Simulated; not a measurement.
# Pu2O4, PBE +U: a self-consistent calculation at fixed positions

Program: an electronic-structure code (development build), plane waves with its own PAW datasets. The cell is a known structure type with other elements put in, at an estimated volume. It was generated, and needn't be a real material.

## Input

Lengths are in Å, energies in eV and positions fractional. Keys for the starting density, mixing and convergence are left out.

```yaml
crystal:
  lattice:
    - [2.71484137, 2.71484137, 0.0]
    - [-2.71484137, 2.71484137, 0.0]
    - [0.0, 0.0, 5.42968274]
  atoms:
    - { symbol: Pu, position: [0.0, 0.0, 0.0], spin: 4.0 }
    - { symbol: Pu, position: [0.5, 0.5, 0.5], spin: 4.0 }
    - { symbol: O, position: [0.5, 0.0, 0.25] }
    - { symbol: O, position: [0.0, 0.5, 0.75] }
    - { symbol: O, position: [0.5, 0.0, 0.75] }
    - { symbol: O, position: [0.0, 0.5, 0.25] }
kpoints:
  mp_grid: { grid: [5, 5, 4], shift: [0.0, 0.0, 0.5] }
magnetization:
  spin_polarized: true
scf:
  occupations: { method: fermi_dirac, width: 0.0122 }
hamiltonian:
  pseudopotentials: { kind: paw }
  xc: pbe
  hubbard:
    projectors: all-electron-ortho-atomic
    sites: [{ species: Pu, l: f, u_eff: 3.94 }]
basis:
  ecutwfc: 420
```

## Result

- Free energy: -32418.7928 eV per cell, -5403.1321 eV per atom (its zero depends on the PAW datasets)
- Energy extrapolated to zero smearing: -32418.7928 eV per cell
- Valence electrons: 56
- k-points at the start of the run: 50 (the crystal's symmetry wasn't imposed)
- Spin: collinear
- Total spin moment of the cell: about 8.0 μB

Electrons near each atom are the smooth valence density's integral over a sphere (radii in Å: Pu 1.40, O 0.95). The spheres may overlap, only waves up to 11 Å⁻¹ are summed, and the values aren't ionic charges. The spin moments are the program's own, from other spheres that don't overlap.

| Atom | Electrons | Spin moment, μB |
|---|---|---|
| Pu 1 | 13.17 | 3.71 |
| Pu 2 | 13.17 | 3.71 |
| O 3 | 5.73 | -0.06 |
| O 4 | 5.73 | -0.06 |
| O 5 | 5.73 | -0.06 |
| O 6 | 5.73 | -0.06 |

Long-wave Fourier components of the smooth valence density, as the integral over the cell of the density times exp(-iG·r), in electrons:

| h k l | d, Å | Re | Im |
|---|---|---|---|
| 0 1 1 | 3.135 | 15.6 | 0.00 |
| 0 1 -1 | 3.135 | 15.6 | 0.00 |
| 1 0 1 | 3.135 | 15.6 | 0.00 |
| 1 0 -1 | 3.135 | 15.6 | 0.00 |
| 0 0 2 | 2.715 | -4.26 | 0.00 |
| 1 1 0 | 2.715 | -4.26 | 0.00 |
| 1 -1 0 | 2.715 | -4.26 | 0.00 |
| 0 2 0 | 1.920 | 17.5 | 0.00 |
| 1 1 2 | 1.920 | 17.6 | 0.00 |
| 1 1 -2 | 1.920 | 17.6 | 0.00 |
| 1 -1 2 | 1.920 | 17.6 | 0.00 |
| 1 -1 -2 | 1.920 | 17.6 | 0.00 |
| 2 0 0 | 1.920 | 17.5 | 0.00 |
| 1 -2 0 | 1.717 | 0.06 | 0.00 |

This state isn't known to be the ground state. An open f shell has many self-consistent states, and a run often ends in a higher one.
